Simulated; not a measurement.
# Gd2PtGe4Na6, a composed functional: a self-consistent calculation at fixed positions

Program: an electronic-structure code (development build), plane waves with its own PAW datasets. The cell is a known structure type with other elements put in, then strained and with its atoms displaced. It was generated, and needn't be a real material.

## Input

Lengths are in Å, energies in eV and positions fractional. Keys for the starting density, mixing and convergence are left out.

```yaml
crystal:
  lattice:
    - [4.473418, 0.094656, -0.056064]
    - [-2.154734, 3.877205, 0.145698]
    - [-2.43858, 1.816293, 18.93033]
  atoms:
    - { symbol: Gd, position: [0.445749, 0.608863, 0.307796] }
    - { symbol: Gd, position: [0.572677, 0.4567, 0.715862] }
    - { symbol: Pt, position: [0.996059, 0.999452, 0.993965] }
    - { symbol: Ge, position: [0.172322, 0.916472, 0.399056] }
    - { symbol: Ge, position: [0.851232, 0.067369, 0.597837] }
    - { symbol: Ge, position: [0.726741, 0.234755, 0.203221] }
    - { symbol: Ge, position: [0.22989, 0.683362, 0.793528] }
    - { symbol: Na, position: [0.794095, 0.167529, 0.445094] }
    - { symbol: Na, position: [0.100748, 0.757457, 0.559829] }
    - { symbol: Na, position: [0.719141, 0.290761, 0.046244] }
    - { symbol: Na, position: [0.339022, 0.685869, 0.95151] }
    - { symbol: Na, position: [0.009617, 0.852819, 0.148409] }
    - { symbol: Na, position: [0.921139, 0.052074, 0.855488] }
kpoints:
  mp_grid: { grid: [5, 5, 1], shift: [0.0, 0.5, 0.0] }
magnetization:
  spin_polarized: false
scf:
  occupations: { method: fermi_dirac }
  lower_state_search: "off"
hamiltonian:
  pseudopotentials: { kind: paw }
  xc: { exchange: b88, correlation: pbe }
basis:
  ecutwfc: 420
```

## Result

- Free energy: -57421.8511 eV per cell, -4417.0655 eV per atom (its zero depends on the PAW datasets)
- Energy extrapolated to zero smearing: -57420.9509 eV per cell
- Valence electrons: 164
- k-points at the start of the run: 13
- Spin: not polarised

Electrons near each atom are the smooth valence density's integral over a sphere (radii in Å: Gd 1.40, Pt 1.40, Ge 1.40, Na 1.40). The spheres may overlap, only waves up to 11 Å⁻¹ are summed, and the values aren't ionic charges.

| Atom | Electrons |
|---|---|
| Gd 1 | 15.76 |
| Gd 2 | 15.77 |
| Pt 3 | 17.05 |
| Ge 4 | 12.82 |
| Ge 5 | 12.73 |
| Ge 6 | 12.76 |
| Ge 7 | 12.87 |
| Na 8 | 8.47 |
| Na 9 | 8.49 |
| Na 10 | 8.47 |
| Na 11 | 8.48 |
| Na 12 | 8.43 |
| Na 13 | 8.50 |

Long-wave Fourier components of the smooth valence density, as its integral over the cell times exp(-iG·r), in electrons:

| h k l | d, Å | Re | Im |
|---|---|---|---|
| 0 0 1 | 18.833 | 4.14 | 1.53 |
| 0 0 2 | 9.416 | -2.30 | 5.12 |
| 0 0 3 | 6.278 | 14.9 | -2.67 |
| 0 0 4 | 4.708 | 10.9 | -0.72 |
| 1 0 0 | 3.948 | 18.0 | 7.51 |
| 1 0 -1 | 3.914 | 0.92 | -2.40 |
| 0 1 1 | 3.912 | -4.66 | -9.44 |
| 0 1 0 | 3.891 | 18.2 | 8.86 |
| 1 -1 -1 | 3.817 | 11.0 | -4.96 |
| 1 0 1 | 3.816 | 11.7 | 5.82 |
| 0 1 2 | 3.772 | 18.3 | -3.00 |
| 0 0 5 | 3.767 | 36.2 | 13.5 |
| 1 -1 0 | 3.752 | -1.38 | 6.22 |
| 1 -1 -2 | 3.729 | 15.9 | -0.88 |

This state isn't known to be the ground state.
